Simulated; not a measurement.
# Zn2Cu4O8, a composed functional: a self-consistent calculation at fixed positions

Program: an electronic-structure code (development build), plane waves with its own PAW datasets. The cell is a known structure type with other elements put in, at an estimated volume. It was generated, and needn't be a real material.

## Input

Lengths are in Å, energies in eV and positions fractional. Keys for the starting density, mixing and convergence are left out.

```yaml
crystal:
  lattice:
    - [0.0, 4.14724543, 4.14724543]
    - [4.14724543, 0.0, 4.14724543]
    - [4.14724543, 4.14724543, 0.0]
  atoms:
    - { symbol: Zn, position: [0.125, 0.125, 0.125] }
    - { symbol: Zn, position: [0.875, 0.875, 0.875] }
    - { symbol: Cu, position: [0.5, 0.5, 0.5] }
    - { symbol: Cu, position: [0.0, 0.5, 0.5] }
    - { symbol: Cu, position: [0.5, 0.5, 0.0] }
    - { symbol: Cu, position: [0.5, 0.0, 0.5] }
    - { symbol: O, position: [0.2615, 0.2615, 0.2615] }
    - { symbol: O, position: [0.2845, 0.7385, 0.7385] }
    - { symbol: O, position: [0.2615, 0.2615, 0.7155] }
    - { symbol: O, position: [0.7385, 0.2845, 0.7385] }
    - { symbol: O, position: [0.7155, 0.2615, 0.2615] }
    - { symbol: O, position: [0.7385, 0.7385, 0.7385] }
    - { symbol: O, position: [0.2615, 0.7155, 0.2615] }
    - { symbol: O, position: [0.7385, 0.7385, 0.2845] }
kpoints:
  mp_grid: { grid: [4, 4, 4], shift: [0.0, 0.0, 0.0] }
magnetization:
  spin_polarized: false
scf:
  occupations: { method: fermi_dirac }
  lower_state_search: "off"
hamiltonian:
  pseudopotentials: { kind: paw }
  xc:
    exchange: { pbe: { weight: 1.0, kappa: 0.605, mu: 0.2234 } }
    correlation: pbe
basis:
  ecutwfc: 420
```

## Result

- Free energy: -37651.5964 eV per cell, -2689.3997 eV per atom (its zero depends on the PAW datasets)
- Energy extrapolated to zero smearing: -37651.3427 eV per cell
- Valence electrons: 148
- k-points at the start of the run: 8
- Spin: not polarised

Electrons near each atom are the smooth valence density's integral over a sphere (radii in Å: Zn 1.40, Cu 1.40, O 0.95). The spheres may overlap, only waves up to 11 Å⁻¹ are summed, and the values aren't ionic charges.

| Atom | Electrons |
|---|---|
| Zn 1 | 11.78 |
| Zn 2 | 11.78 |
| Cu 3 | 19.32 |
| Cu 4 | 19.32 |
| Cu 5 | 19.32 |
| Cu 6 | 19.32 |
| O 7 | 5.63 |
| O 8 | 5.63 |
| O 9 | 5.63 |
| O 10 | 5.63 |
| O 11 | 5.63 |
| O 12 | 5.63 |
| O 13 | 5.63 |
| O 14 | 5.63 |

Long-wave Fourier components of the smooth valence density, as its integral over the cell times exp(-iG·r), in electrons:

| h k l | d, Å | Re | Im |
|---|---|---|---|
| 0 0 1 | 4.789 | -23.8 | 0.00 |
| 0 1 0 | 4.789 | -23.8 | 0.00 |
| 1 0 0 | 4.789 | -23.8 | 0.00 |
| 1 1 1 | 4.789 | 23.8 | 0.00 |
| 0 1 -1 | 2.933 | 17.3 | 0.00 |
| 1 0 -1 | 2.933 | 17.3 | 0.00 |
| 1 1 2 | 2.933 | -17.3 | 0.00 |
| 1 2 1 | 2.933 | -17.3 | 0.00 |
| 1 -1 0 | 2.933 | 17.3 | 0.00 |
| 2 1 1 | 2.933 | -17.3 | 0.00 |
| 0 1 2 | 2.501 | -35.9 | 0.00 |
| 0 2 1 | 2.501 | -35.9 | 0.00 |
| 1 0 2 | 2.501 | -35.9 | 0.00 |
| 1 1 -1 | 2.501 | 35.9 | 0.00 |

This state isn't known to be the ground state.
